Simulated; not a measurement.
# Li9Be4, LDA: a self-consistent calculation at fixed positions

Program: an electronic-structure code (development build), plane waves with its own PAW datasets. The cell is a known structure type with other elements put in, then strained and with its atoms displaced. It was generated, and needn't be a real material.

## Input

Lengths are in Å, energies in eV and positions fractional. Keys for the starting density, mixing and convergence are left out.

```yaml
crystal:
  lattice:
    - [-0.00167, 4.190196, -0.000189]
    - [-7.385254, -2.092372, 4.816378]
    - [1.534906, -0.000829, 4.816318]
  atoms:
    - { symbol: Li, position: [0.779585, 0.530558, 0.85905] }
    - { symbol: Li, position: [0.190204, 0.463511, 0.153064] }
    - { symbol: Be, position: [0.854218, 0.696788, 0.212666] }
    - { symbol: Be, position: [0.125945, 0.292525, 0.835645] }
    - { symbol: Li, position: [0.975446, 0.852513, 0.573921] }
    - { symbol: Li, position: [0.098623, 0.179037, 0.299689] }
    - { symbol: Li, position: [0.564786, 0.081988, 0.682622] }
    - { symbol: Li, position: [0.456164, 0.90837, 0.293631] }
    - { symbol: Be, position: [0.599919, 0.231601, 0.071369] }
    - { symbol: Be, position: [0.42079, 0.780526, 0.954522] }
    - { symbol: Li, position: [0.668336, 0.383485, 0.491631] }
    - { symbol: Li, position: [0.322963, 0.619276, 0.522969] }
    - { symbol: Li, position: [0.006056, 0.993702, 0.987737] }
kpoints:
  mp_grid: { grid: [5, 2, 4], shift: [0.0, 0.5, 0.5] }
magnetization:
  spin_polarized: false
scf:
  occupations: { method: fermi_dirac }
  lower_state_search: "off"
hamiltonian:
  pseudopotentials: { kind: paw }
  xc: lda
basis:
  ecutwfc: 420
```

## Result

- Free energy: -2164.7125 eV per cell, -166.5163 eV per atom (its zero depends on the PAW datasets)
- Energy extrapolated to zero smearing: -2164.6498 eV per cell
- Valence electrons: 35
- k-points at the start of the run: 20
- Spin: not polarised

Electrons near each atom are the smooth valence density's integral over a sphere (radii in Å: Li 1.40, Be 1.31). The spheres may overlap, only waves up to 11 Å⁻¹ are summed, and the values aren't ionic charges.

| Atom | Electrons |
|---|---|
| Li 1 | 2.72 |
| Li 2 | 2.76 |
| Be 3 | 1.55 |
| Be 4 | 1.58 |
| Li 5 | 2.71 |
| Li 6 | 2.91 |
| Li 7 | 2.70 |
| Li 8 | 2.83 |
| Be 9 | 1.60 |
| Be 10 | 1.51 |
| Li 11 | 2.73 |
| Li 12 | 2.75 |
| Li 13 | 2.80 |

Long-wave Fourier components of the smooth valence density, as its integral over the cell times exp(-iG·r), in electrons:

| h k l | d, Å | Re | Im |
|---|---|---|---|
| 0 1 0 | 8.500 | 0.35 | -0.17 |
| 0 0 1 | 4.873 | -0.50 | -1.44 |
| 0 1 1 | 4.816 | -0.14 | -1.32 |
| 0 2 0 | 4.250 | 2.72 | 0.90 |
| 1 0 0 | 4.069 | 0.78 | -0.49 |
| 1 -1 0 | 4.068 | -0.30 | -0.23 |
| 0 1 -1 | 3.812 | 0.70 | -0.89 |
| 0 2 1 | 3.732 | 3.73 | 0.89 |
| 1 1 0 | 3.370 | 1.14 | -0.47 |
| 1 -2 0 | 3.368 | 1.01 | 0.29 |
| 1 -1 -1 | 3.226 | -1.81 | 1.52 |
| 1 0 1 | 3.225 | -1.14 | -0.67 |
| 1 0 -1 | 3.030 | 6.64 | 0.57 |
| 1 -1 1 | 3.029 | 5.47 | 0.18 |

This state isn't known to be the ground state.
